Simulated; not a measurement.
# N3OH2, r2SCAN: a self-consistent calculation at fixed positions

Program: an electronic-structure code (development build), plane waves with its own PAW datasets. The system is an isolated atom, molecule or cluster in a periodic box.

## Input

Lengths are in Å, energies in eV and positions fractional. Keys for the starting density, mixing and convergence are left out.

```yaml
crystal:
  lattice:
    - [9.897964, 0.0, 0.0]
    - [0.0, 10.509519, 0.0]
    - [0.0, 0.0, 11.563627]
  atoms:
    - { symbol: "N", position: [0.552039455, 0.421829877, 0.635781613], spin: 1.0 }
    - { symbol: "N", position: [0.517405161, 0.398883666, 0.539813308] }
    - { symbol: O, position: [0.57585404, 0.449284641, 0.447894444] }
    - { symbol: "N", position: [0.510545575, 0.555185053, 0.418989557] }
    - { symbol: H, position: [0.552805775, 0.601116334, 0.364218387] }
    - { symbol: H, position: [0.42414596, 0.517249221, 0.370475254] }
kpoints:
  mp_grid: { grid: [1, 1, 1], shift: [0.0, 0.0, 0.0] }
magnetization:
  spin_polarized: true
scf:
  occupations: { method: cold, width: 0.0285 }
hamiltonian:
  pseudopotentials: { kind: paw }
  xc: r2scan
basis:
  ecutwfc: 500
```

## Result

- Free energy: -1747.9349 eV per cell, -291.3225 eV per atom (its zero depends on the PAW datasets)
- Energy extrapolated to zero smearing: -1747.9349 eV per cell
- Valence electrons: 23
- k-points at the start of the run: 1
- Spin: collinear
- Total spin moment of the cell: about 1.0 μB

Electrons near each atom are the smooth valence density's integral over a sphere (radii in Å: N 1.02, O 0.95, H 0.66). The spheres may overlap, only waves up to 11 Å⁻¹ are summed, and the values aren't ionic charges. The spin moments are the program's own, from other spheres that don't overlap.

| Atom | Electrons | Spin moment, μB |
|---|---|---|
| N 1 | 5.25 | 0.26 |
| N 2 | 5.91 | 0.06 |
| O 3 | 6.18 | 0.11 |
| N 4 | 5.75 | 0.00 |
| H 5 | 1.22 | 0.00 |
| H 6 | 0.85 | 0.00 |

Long-wave Fourier components of the smooth valence density, as its integral over the cell times exp(-iG·r), in electrons:

| h k l | d, Å | Re | Im |
|---|---|---|---|
| 0 0 1 | 11.564 | -19.0 | -0.60 |
| 0 1 0 | 10.509 | -19.9 | -4.71 |
| 1 0 0 | 9.898 | -21.0 | 4.94 |
| 0 1 1 | 7.777 | 19.4 | 4.89 |
| 0 1 -1 | 7.777 | 13.4 | 3.06 |
| 1 0 1 | 7.519 | 17.0 | -3.59 |
| 1 0 -1 | 7.519 | 17.7 | -4.60 |
| 1 1 0 | 7.205 | 19.7 | -0.11 |
| 1 -1 0 | 7.205 | 16.5 | -8.55 |
| 1 1 1 | 6.115 | -18.8 | -0.32 |
| 1 1 -1 | 6.115 | -13.7 | 0.43 |
| 1 -1 1 | 6.115 | -10.6 | 5.97 |
| 1 -1 -1 | 6.115 | -16.7 | 8.41 |
| 0 0 2 | 5.782 | 9.86 | 2.24 |

This state isn't known to be the ground state.
